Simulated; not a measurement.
# Co2B2Y, r2SCAN +U with spin-orbit coupling: a self-consistent calculation at fixed positions

Program: an electronic-structure code (development build), plane waves with its own PAW datasets. The cell is strained, with displaced atoms. It was generated, and needn't be a real material.

## Input

Lengths are in Å, energies in eV and positions fractional. Keys for the starting density, mixing and convergence are left out.

```yaml
crystal:
  lattice:
    - [0.005007, 3.630672, 0.000402]
    - [3.632682, 0.005007, 0.000696]
    - [1.817933, 1.817313, -4.746183]
  atoms:
    - { symbol: Co, position: [0.751007, 0.258091, 0.505211], spin: 3, spin_axis: [0.33681, 0.33669, -0.87932] }
    - { symbol: Co, position: [0.262022, 0.747289, 0.502997], spin: -3, spin_axis: [0.33681, 0.33669, -0.87932] }
    - { symbol: B, position: [0.372505, 0.352108, 0.262787] }
    - { symbol: B, position: [0.624443, 0.615422, 0.759334] }
    - { symbol: "Y", position: [0.018662, 0.032198, 0.97977] }
kpoints:
  mp_grid: { grid: [5, 5, 4], shift: [0.0, 0.5, 0.5] }
magnetization:
  noncollinear: true
  spin_orbit: true
scf:
  occupations: { method: fermi_dirac }
hamiltonian:
  pseudopotentials: { kind: paw_fr }
  xc: r2scan
  hubbard:
    projectors: all-electron-ortho-atomic
    sites: [{ species: Co, l: d, u: 3.62, j: 0.78 }]
basis:
  ecutwfc: 500
```

## Result

- Free energy: -14426.7000 eV per cell, -2885.3400 eV per atom (its zero depends on the PAW datasets)
- Energy extrapolated to zero smearing: -14426.6619 eV per cell
- Valence electrons: 51
- k-points at the start of the run: 100
- Spin: spinor wavefunctions
- Total spin moment of the cell: about (0.0, 0.0, 0.0) μB

Electrons near each atom are the smooth valence density's integral over a sphere (radii in Å: Co 1.39, B 1.15, Y 1.40). The spheres may overlap, only waves up to 11 Å⁻¹ are summed, and the values aren't ionic charges. The spin moments are the program's own, under a smooth weight round each atom that overlaps its neighbours', so an atom can show some of a neighbour's spin and they needn't add up to the total.

| Atom | Electrons | Spin moment (x, y, z), μB |
|---|---|---|
| Co 1 | 17.01 | 0.57, 0.57, -1.48 |
| Co 2 | 17.01 | -0.57, -0.57, 1.48 |
| B 3 | 2.73 | 0.00, 0.00, 0.00 |
| B 4 | 2.76 | 0.00, 0.00, 0.00 |
| Y 5 | 8.97 | 0.00, 0.00, 0.00 |

Eigenvalues of the Hubbard occupation matrices (spin and orbital together):

- Co 1 3d: 0.10 0.16 0.86 0.87 0.90 0.92 0.92 0.93 0.95 0.97
- Co 2 3d: 0.10 0.16 0.86 0.88 0.90 0.92 0.92 0.93 0.95 0.97

Long-wave Fourier components of the smooth valence density, as its integral over the cell times exp(-iG·r), in electrons:

| h k l | d, Å | Re | Im |
|---|---|---|---|
| 0 0 1 | 4.747 | -22.1 | 1.79 |
| 0 1 0 | 3.393 | 2.78 | -1.44 |
| 0 1 1 | 3.392 | 4.70 | -0.60 |
| 1 0 0 | 3.391 | 2.72 | -0.69 |
| 1 0 1 | 3.391 | 4.43 | 0.15 |
| 1 1 1 | 2.571 | -16.7 | 1.21 |
| 1 -1 0 | 2.564 | -16.6 | 0.72 |
| 0 1 -1 | 2.387 | 5.49 | -0.99 |
| 1 0 -1 | 2.386 | 5.86 | -0.84 |
| 0 1 2 | 2.386 | 3.97 | 0.23 |
| 1 0 2 | 2.385 | 4.57 | 0.40 |
| 0 0 2 | 2.373 | 23.7 | 0.08 |
| 1 1 0 | 2.261 | 24.3 | -2.34 |
| 1 1 2 | 2.261 | 24.5 | -2.54 |

This state isn't known to be the ground state.
